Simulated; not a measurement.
# CrO2H, r2SCAN +U with spin-orbit coupling: a self-consistent calculation at fixed positions

Program: an electronic-structure code (development build), plane waves with its own PAW datasets. The cell is strained, with displaced atoms. It was generated, and needn't be a real material.

## Input

Lengths are in Å, energies in eV and positions fractional. Keys for the starting density, mixing and convergence are left out.

```yaml
crystal:
  lattice:
    - [3.048877, -0.028204, 0.00694]
    - [-1.548864, 2.68702, -0.022268]
    - [0.02673, -1.814616, 4.629233]
  atoms:
    - { symbol: Cr, position: [0.974357, 0.983253, 0.994127], spin: 3, spin_axis: [0.4551, 0.27761, 0.84606] }
    - { symbol: O, position: [0.630411, 0.21852, 0.787337] }
    - { symbol: O, position: [0.410398, 0.841022, 0.247239] }
    - { symbol: H, position: [0.495864, 0.963965, 0.449791] }
kpoints:
  mp_grid: { grid: [7, 7, 4], shift: [0.5, 0.5, 0.0] }
magnetization:
  noncollinear: true
  spin_orbit: true
scf:
  occupations: { method: gaussian, width: 0.1171 }
hamiltonian:
  pseudopotentials: { kind: paw_fr }
  xc: r2scan
  hubbard:
    projectors: all-electron-ortho-atomic
    sites: [{ species: Cr, l: d, u_eff: 6.19 }]
basis:
  ecutwfc: 500
```

## Result

- Free energy: -4533.7512 eV per cell, -1133.4378 eV per atom (its zero depends on the PAW datasets)
- Energy extrapolated to zero smearing: -4533.7512 eV per cell
- Valence electrons: 27
- k-points at the start of the run: 196
- Spin: spinor wavefunctions
- Total spin moment of the cell: about (1.4, 0.8, 2.5) μB

Electrons near each atom are the smooth valence density's integral over a sphere (radii in Å: Cr 1.40, O 0.95, H 0.66). The spheres may overlap, only waves up to 11 Å⁻¹ are summed, and the values aren't ionic charges. The spin moments are the program's own, under a smooth weight round each atom that overlaps its neighbours', so an atom can show some of a neighbour's spin and they needn't add up to the total.

| Atom | Electrons | Spin moment (x, y, z), μB |
|---|---|---|
| Cr 1 | 13.52 | 1.26, 0.77, 2.34 |
| O 2 | 5.78 | 0.12, 0.08, 0.23 |
| O 3 | 5.96 | 0.09, 0.05, 0.16 |
| H 4 | 1.15 | -0.01, -0.01, -0.01 |

Eigenvalues of the Hubbard occupation matrices (spin and orbital together):

- Cr 1 3d: 0.04 0.06 0.06 0.18 0.20 0.30 0.31 0.98 0.99 0.99

Long-wave Fourier components of the smooth valence density, as the integral over the cell of the density times exp(-iG·r), in electrons:

| h k l | d, Å | Re | Im |
|---|---|---|---|
| 0 0 1 | 4.616 | 11.9 | 0.07 |
| 0 1 -1 | 2.631 | 0.76 | 1.17 |
| 1 -1 0 | 2.616 | 0.71 | 0.11 |
| 1 0 0 | 2.580 | 1.54 | 2.14 |
| 1 -1 1 | 2.500 | 11.3 | 0.65 |
| 0 1 0 | 2.482 | 11.3 | 0.37 |
| 1 0 -1 | 2.459 | 12.5 | 0.80 |
| 0 0 2 | 2.308 | 0.94 | 2.31 |
| 0 1 -2 | 2.130 | 3.41 | -0.08 |
| 1 -1 -1 | 2.103 | 3.51 | -0.71 |
| 1 0 1 | 2.090 | 2.49 | 2.66 |
| 1 -1 2 | 1.933 | 11.6 | -0.24 |
| 0 1 1 | 1.910 | 11.3 | -0.93 |
| 1 0 -2 | 1.909 | 11.2 | 1.23 |

This state isn't known to be the ground state.
